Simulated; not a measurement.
# Na3F3O3Mo, PBE: a self-consistent calculation at fixed positions

Program: an electronic-structure code (development build), plane waves with its own PAW datasets. The cell is a slab in vacuum. It was generated, and needn't be a real material.

## Input

Lengths are in Å, energies in eV and positions fractional. Keys for the starting density, mixing and convergence are left out.

```yaml
crystal:
  lattice:
    - [5.745491, 0.0, 0.0]
    - [2.848688, 5.326848, 0.0]
    - [0.0, 0.0, 21.41654309]
  atoms:
    - { symbol: Na, position: [0.247544, 0.323816, 0.39688945] }
    - { symbol: F, position: [0.376335, 0.861706, 0.53502715] }
    - { symbol: F, position: [0.888712, 0.724397, 0.4288648] }
    - { symbol: F, position: [0.680276, 0.966271, 0.60311055] }
    - { symbol: O, position: [0.928091, 0.185633, 0.40822401] }
    - { symbol: O, position: [0.446934, 0.27313, 0.50870897] }
    - { symbol: O, position: [0.926564, 0.367889, 0.55826806] }
    - { symbol: Mo, position: [0.260726, 0.235478, 0.57322985] }
    - { symbol: Na, position: [0.923926, 0.948935, 0.51235884] }
    - { symbol: Na, position: [0.60166, 0.584079, 0.459864] }
kpoints:
  mp_grid: { grid: [4, 4, 1], shift: [0.0, 0.0, 0.0] }
magnetization:
  spin_polarized: false
scf:
  occupations: { method: fermi_dirac }
  lower_state_search: "off"
hamiltonian:
  pseudopotentials: { kind: paw }
  xc: pbe
efield:
  axis: 3
  dipole_correction: true
  amplitude: -0.239
basis:
  ecutwfc: 420
```

## Result

- Free energy: -13541.5894 eV per cell, -1354.1589 eV per atom (its zero depends on the PAW datasets)
- Energy extrapolated to zero smearing: -13541.3987 eV per cell
- Valence electrons: 80
- k-points at the start of the run: 10
- Spin: not polarised

Electrons near each atom are the smooth valence density's integral over a sphere (radii in Å: Na 1.40, F 0.96, O 0.95, Mo 1.40). The spheres may overlap, only waves up to 11 Å⁻¹ are summed, and the values aren't ionic charges.

| Atom | Electrons |
|---|---|
| Na 1 | 8.17 |
| F 2 | 6.65 |
| F 3 | 6.64 |
| F 4 | 6.64 |
| O 5 | 5.30 |
| O 6 | 5.59 |
| O 7 | 5.67 |
| Mo 8 | 13.19 |
| Na 9 | 8.26 |
| Na 10 | 8.27 |

Long-wave Fourier components of the smooth valence density, as its integral over the cell times exp(-iG·r), in electrons:

| h k l | d, Å | Re | Im |
|---|---|---|---|
| 0 0 1 | 21.416 | -72.2 | 1.16 |
| 0 0 2 | 10.708 | 51.6 | -2.60 |
| 0 0 3 | 7.139 | -25.2 | 4.48 |
| 0 0 4 | 5.354 | 1.48 | -6.69 |
| 0 1 0 | 5.327 | 5.65 | -13.1 |
| 0 1 1 | 5.169 | -3.75 | 18.0 |
| 0 1 -1 | 5.169 | -6.14 | 3.10 |
| 1 0 0 | 5.066 | 2.57 | -1.08 |
| 1 1 0 | 5.047 | -16.0 | 1.03 |
| 1 0 1 | 4.930 | -1.14 | -3.91 |
| 1 0 -1 | 4.930 | -2.46 | 5.34 |
| 1 1 1 | 4.913 | 12.4 | -4.05 |
| 1 1 -1 | 4.913 | 13.2 | 3.66 |
| 0 1 2 | 4.769 | -0.13 | -16.5 |

This state isn't known to be the ground state.
